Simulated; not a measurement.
# S2SeTm2, LDA with spin-orbit coupling: a self-consistent calculation at fixed positions

Program: an electronic-structure code (development build), plane waves with its own PAW datasets. The cell is a known structure type with other elements put in, at an estimated volume. It was generated, and needn't be a real material.

## Input

Lengths are in Å, energies in eV and positions fractional. Keys for the starting density, mixing and convergence are left out.

```yaml
crystal:
  lattice:
    - [2.08767, 3.61595, 0.0]
    - [-2.08767, 3.61595, 0.0]
    - [0.0, 0.0, 7.337044]
  atoms:
    - { symbol: S, position: [0.3333, 0.3334, 0.62] }
    - { symbol: S, position: [0.6667, 0.6666, 0.38] }
    - { symbol: Se, position: [0.0, 0.0, 0.0] }
    - { symbol: Tm, position: [0.3333, 0.3334, 0.29], spin: 2, spin_axis: [0.0, 0.0, 1.0] }
    - { symbol: Tm, position: [0.6667, 0.6666, 0.71], spin: 2, spin_axis: [0.0, 0.0, 1.0] }
kpoints:
  mp_grid: { grid: [5, 5, 3], shift: [0.0, 0.0, 0.0] }
magnetization:
  noncollinear: true
  spin_orbit: true
scf:
  occupations: { method: fermi_dirac }
hamiltonian:
  pseudopotentials: { kind: paw_fr }
  xc: lda
basis:
  ecutwfc: 420
```

## Result

- Free energy: -32524.0171 eV per cell, -6504.8034 eV per atom (its zero depends on the PAW datasets)
- Energy extrapolated to zero smearing: -32523.7725 eV per cell
- Valence electrons: 74
- k-points at the start of the run: 24
- Spin: spinor wavefunctions
- Total spin moment of the cell: about (0.0, 0.0, 3.1) μB

Electrons near each atom are the smooth valence density's integral over a sphere (radii in Å: S 1.32, Se 1.40, Tm 1.40). The spheres may overlap, only waves up to 11 Å⁻¹ are summed, and the values aren't ionic charges. The spin moments are the program's own, under a smooth weight round each atom that overlaps its neighbours', so an atom can show some of a neighbour's spin and they needn't add up to the total.

| Atom | Electrons | Spin moment (x, y, z), μB |
|---|---|---|
| S 1 | 5.71 | 0.00, 0.00, 0.09 |
| S 2 | 5.71 | 0.00, 0.00, 0.09 |
| Se 3 | 14.92 | 0.00, 0.00, 0.08 |
| Tm 4 | 21.12 | 0.00, 0.00, 1.36 |
| Tm 5 | 21.12 | 0.00, 0.00, 1.36 |

Long-wave Fourier components of the smooth valence density, as its integral over the cell times exp(-iG·r), in electrons:

| h k l | d, Å | Re | Im |
|---|---|---|---|
| 0 0 1 | 7.337 | -3.28 | 0.00 |
| 0 0 2 | 3.668 | -17.7 | 0.00 |
| 0 1 0 | 3.616 | -8.68 | 0.00 |
| 1 0 0 | 3.616 | -8.65 | 0.00 |
| 1 1 0 | 3.616 | -8.65 | 0.00 |
| 0 1 1 | 3.243 | -6.06 | 0.00 |
| 0 1 -1 | 3.243 | 41.6 | 0.00 |
| 1 0 1 | 3.243 | -6.08 | 0.00 |
| 1 0 -1 | 3.243 | 41.6 | 0.00 |
| 1 1 1 | 3.243 | 41.6 | 0.00 |
| 1 1 -1 | 3.243 | -6.08 | 0.00 |
| 0 1 2 | 2.575 | 30.6 | 0.00 |
| 0 1 -2 | 2.575 | 13.5 | 0.00 |
| 1 0 2 | 2.575 | 30.6 | 0.00 |

This state isn't known to be the ground state. An open f shell has many self-consistent states, and a run often ends in a higher one.
